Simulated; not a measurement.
# Ce2Hg2Cs2Se6, PBE: a self-consistent calculation at fixed positions

Program: an electronic-structure code (development build), plane waves with its own PAW datasets. The cell is a known structure type with other elements put in, at an estimated volume. It was generated, and needn't be a real material.

## Input

Lengths are in Å, energies in eV and positions fractional. Keys for the starting density, mixing and convergence are left out.

```yaml
crystal:
  lattice:
    - [4.398562, 0.0, 0.0]
    - [2.199281, -7.897225, 0.0]
    - [0.0, 0.0, -11.450315]
  atoms:
    - { symbol: Ce, position: [0.0, 0.0, 0.0] }
    - { symbol: Ce, position: [0.0, 0.0, 0.5] }
    - { symbol: Hg, position: [0.45987, 0.08026, 0.75] }
    - { symbol: Hg, position: [0.54013, 0.91974, 0.25] }
    - { symbol: Cs, position: [0.74216, 0.51568, 0.75] }
    - { symbol: Cs, position: [0.25784, 0.48432, 0.25] }
    - { symbol: Se, position: [0.06045, 0.8791, 0.75] }
    - { symbol: Se, position: [0.93955, 0.1209, 0.25] }
    - { symbol: Se, position: [0.37639, 0.24722, 0.94648] }
    - { symbol: Se, position: [0.62361, 0.75278, 0.44648] }
    - { symbol: Se, position: [0.62361, 0.75278, 0.05352] }
    - { symbol: Se, position: [0.37639, 0.24722, 0.55352] }
kpoints:
  mp_grid: { grid: [4, 3, 2], shift: [0.5, 0.0, 0.0] }
magnetization:
  spin_polarized: false
scf:
  occupations: { method: fermi_dirac, width: 0.0671 }
  lower_state_search: "off"
hamiltonian:
  pseudopotentials: { kind: paw }
  xc: pbe
basis:
  ecutwfc: 420
```

## Result

- Free energy: -84948.4515 eV per cell, -7079.0376 eV per atom (its zero depends on the PAW datasets)
- Energy extrapolated to zero smearing: -84948.2412 eV per cell
- Valence electrons: 178
- k-points at the start of the run: 12
- Spin: not polarised

Electrons near each atom are the smooth valence density's integral over a sphere (radii in Å: Ce 1.40, Hg 1.40, Cs 1.40, Se 1.40). The spheres may overlap, only waves up to 11 Å⁻¹ are summed, and the values aren't ionic charges.

| Atom | Electrons |
|---|---|
| Ce 1 | 9.28 |
| Ce 2 | 9.28 |
| Hg 3 | 18.65 |
| Hg 4 | 18.65 |
| Cs 5 | 6.70 |
| Cs 6 | 6.70 |
| Se 7 | 15.08 |
| Se 8 | 15.08 |
| Se 9 | 15.05 |
| Se 10 | 15.05 |
| Se 11 | 15.05 |
| Se 12 | 15.05 |

Long-wave Fourier components of the smooth valence density, as its integral over the cell times exp(-iG·r), in electrons:

| h k l | d, Å | Re | Im |
|---|---|---|---|
| 0 1 0 | 7.897 | 60.7 | 0.00 |
| 0 1 1 | 6.501 | 15.1 | 0.00 |
| 0 1 -1 | 6.501 | -15.1 | 0.00 |
| 0 0 2 | 5.725 | -13.3 | 0.00 |
| 0 1 2 | 4.635 | -20.9 | 0.00 |
| 0 1 -2 | 4.635 | -20.9 | 0.00 |
| 1 0 0 | 4.237 | -29.5 | 0.00 |
| 1 1 0 | 4.237 | -29.5 | 0.00 |
| 1 0 1 | 3.974 | 19.5 | 0.00 |
| 1 0 -1 | 3.974 | -19.5 | 0.00 |
| 1 1 1 | 3.974 | -19.5 | 0.00 |
| 1 1 -1 | 3.974 | 19.5 | 0.00 |
| 0 2 0 | 3.949 | -11.2 | 0.00 |
| 0 2 1 | 3.733 | 2.05 | 0.00 |

This state isn't known to be the ground state.
